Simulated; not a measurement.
# K2, BLYP: a self-consistent calculation at fixed positions

Program: an electronic-structure code (development build), plane waves with its own PAW datasets. The cell is a known structure type with other elements put in, then strained and with its atoms displaced. It was generated, and needn't be a real material.

## Input

Lengths are in Å, energies in eV and positions fractional. Keys for the starting density, mixing and convergence are left out.

```yaml
crystal:
  lattice:
    - [4.011602, 0.020498, 0.032335]
    - [0.020498, 4.035282, 0.051379]
    - [0.032335, 0.051379, 3.776378]
  atoms:
    - { symbol: K, position: [0.00898, 0.980923, 0.013115] }
    - { symbol: K, position: [0.521736, 0.491117, 0.531338] }
kpoints:
  mp_grid: { grid: [5, 5, 5], shift: [0.0, 0.0, 0.5] }
magnetization:
  spin_polarized: false
scf:
  occupations: { method: fermi_dirac }
  lower_state_search: "off"
hamiltonian:
  pseudopotentials: { kind: paw }
  xc: blyp
basis:
  ecutwfc: 420
```

## Result

- Free energy: -3084.7756 eV per cell, -1542.3878 eV per atom (its zero depends on the PAW datasets)
- Energy extrapolated to zero smearing: -3084.7456 eV per cell
- Valence electrons: 18
- k-points at the start of the run: 63
- Spin: not polarised

Electrons near each atom are the smooth valence density's integral over a sphere (radii in Å: K 1.40). The spheres may overlap, only waves up to 11 Å⁻¹ are summed, and the values aren't ionic charges.

| Atom | Electrons |
|---|---|
| K 1 | 7.96 |
| K 2 | 7.96 |

Long-wave Fourier components of the smooth valence density, as its integral over the cell times exp(-iG·r), in electrons:

| h k l | d, Å | Re | Im |
|---|---|---|---|
| 0 1 0 | 4.034 | -0.03 | 0.38 |
| 1 0 0 | 4.011 | 0.05 | 0.48 |
| 0 0 1 | 3.775 | 0.09 | 0.66 |
| 1 1 0 | 2.858 | 9.51 | -0.08 |
| 1 -1 0 | 2.830 | 9.29 | -1.73 |
| 0 1 1 | 2.793 | 9.30 | -0.48 |
| 1 0 1 | 2.772 | 8.99 | -2.16 |
| 1 0 -1 | 2.727 | 9.13 | 0.39 |
| 0 1 -1 | 2.721 | 8.89 | 2.06 |
| 1 1 1 | 2.313 | 0.15 | 0.98 |
| 1 -1 -1 | 2.272 | -0.02 | -0.37 |
| 1 -1 1 | 2.257 | 0.15 | 0.46 |
| 1 1 -1 | 2.246 | -0.01 | 0.11 |
| 0 2 0 | 2.017 | 5.90 | 1.05 |

This state isn't known to be the ground state.
